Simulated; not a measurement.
# AuTmSnBaAg2S2, r2SCAN: a self-consistent calculation at fixed positions

Program: an electronic-structure code (development build), plane waves with its own PAW datasets. The cell is a stack of two films. It was generated, and needn't be a real material.

## Input

Lengths are in Å, energies in eV and positions fractional. Keys for the starting density, mixing and convergence are left out.

```yaml
crystal:
  lattice:
    - [6.781655, 0.200937, -0.014336]
    - [-0.131867, -4.38997, 0.021779]
    - [-0.014385, -0.0333, 6.840103]
  atoms:
    - { symbol: Au, position: [0.044842, 0.774679, 0.19994] }
    - { symbol: Tm, position: [0.305326, 0.353854, 0.144826] }
    - { symbol: Sn, position: [0.835387, 0.355818, 0.204681] }
    - { symbol: Ba, position: [0.498021, 0.877247, 0.501627] }
    - { symbol: Ag, position: [0.105945, 0.351601, 0.653629] }
    - { symbol: Ag, position: [0.883066, 0.869403, 0.82769] }
    - { symbol: S, position: [0.788621, 0.412157, 0.731198] }
    - { symbol: S, position: [0.233433, 0.921627, 0.871369] }
kpoints:
  mp_grid: { grid: [3, 4, 3], shift: [0.5, 0.5, 0.0] }
magnetization:
  spin_polarized: true
scf:
  occupations: { method: fermi_dirac, width: 0.0263 }
hamiltonian:
  pseudopotentials: { kind: paw }
  xc: r2scan
basis:
  ecutwfc: 500
```

## Result

- Free energy: -55110.5161 eV per cell, -6888.8145 eV per atom (its zero depends on the PAW datasets)
- Energy extrapolated to zero smearing: -55110.5101 eV per cell
- Valence electrons: 116
- k-points at the start of the run: 18
- Spin: collinear
- Total spin moment of the cell: about 1.8 μB

Electrons near each atom are the smooth valence density's integral over a sphere (radii in Å: Au 1.40, Tm 1.40, Sn 1.40, Ba 1.40, Ag 1.40, S 1.32). The spheres may overlap, only waves up to 11 Å⁻¹ are summed, and the values aren't ionic charges. The spin moments are the program's own, from other spheres that don't overlap.

| Atom | Electrons | Spin moment, μB |
|---|---|---|
| Au 1 | 18.24 | 0.00 |
| Tm 2 | 20.85 | 1.49 |
| Sn 3 | 12.48 | 0.02 |
| Ba 4 | 7.36 | 0.00 |
| Ag 5 | 18.18 | 0.01 |
| Ag 6 | 18.40 | 0.01 |
| S 7 | 5.63 | 0.01 |
| S 8 | 5.46 | 0.00 |

Long-wave Fourier components of the smooth valence density, as its integral over the cell times exp(-iG·r), in electrons:

| h k l | d, Å | Re | Im |
|---|---|---|---|
| 0 0 1 | 6.840 | 15.0 | -6.09 |
| 1 0 0 | 6.772 | 36.3 | -13.1 |
| 1 0 -1 | 4.822 | 18.7 | -10.1 |
| 1 0 1 | 4.803 | -4.85 | 4.98 |
| 0 1 0 | 4.384 | -9.95 | -5.67 |
| 1 -1 0 | 3.784 | 12.8 | 0.81 |
| 0 1 1 | 3.707 | -3.32 | 16.1 |
| 0 1 -1 | 3.675 | 5.66 | -9.72 |
| 1 1 0 | 3.584 | -13.9 | 19.2 |
| 0 0 2 | 3.420 | -34.0 | -27.9 |
| 2 0 0 | 3.386 | -3.52 | 12.7 |
| 1 -1 -1 | 3.326 | 30.2 | -20.5 |
| 1 -1 1 | 3.297 | 0.09 | -7.18 |
| 1 1 1 | 3.182 | 17.6 | 9.80 |

This state isn't known to be the ground state. An open f shell has many self-consistent states, and a run often ends in a higher one.
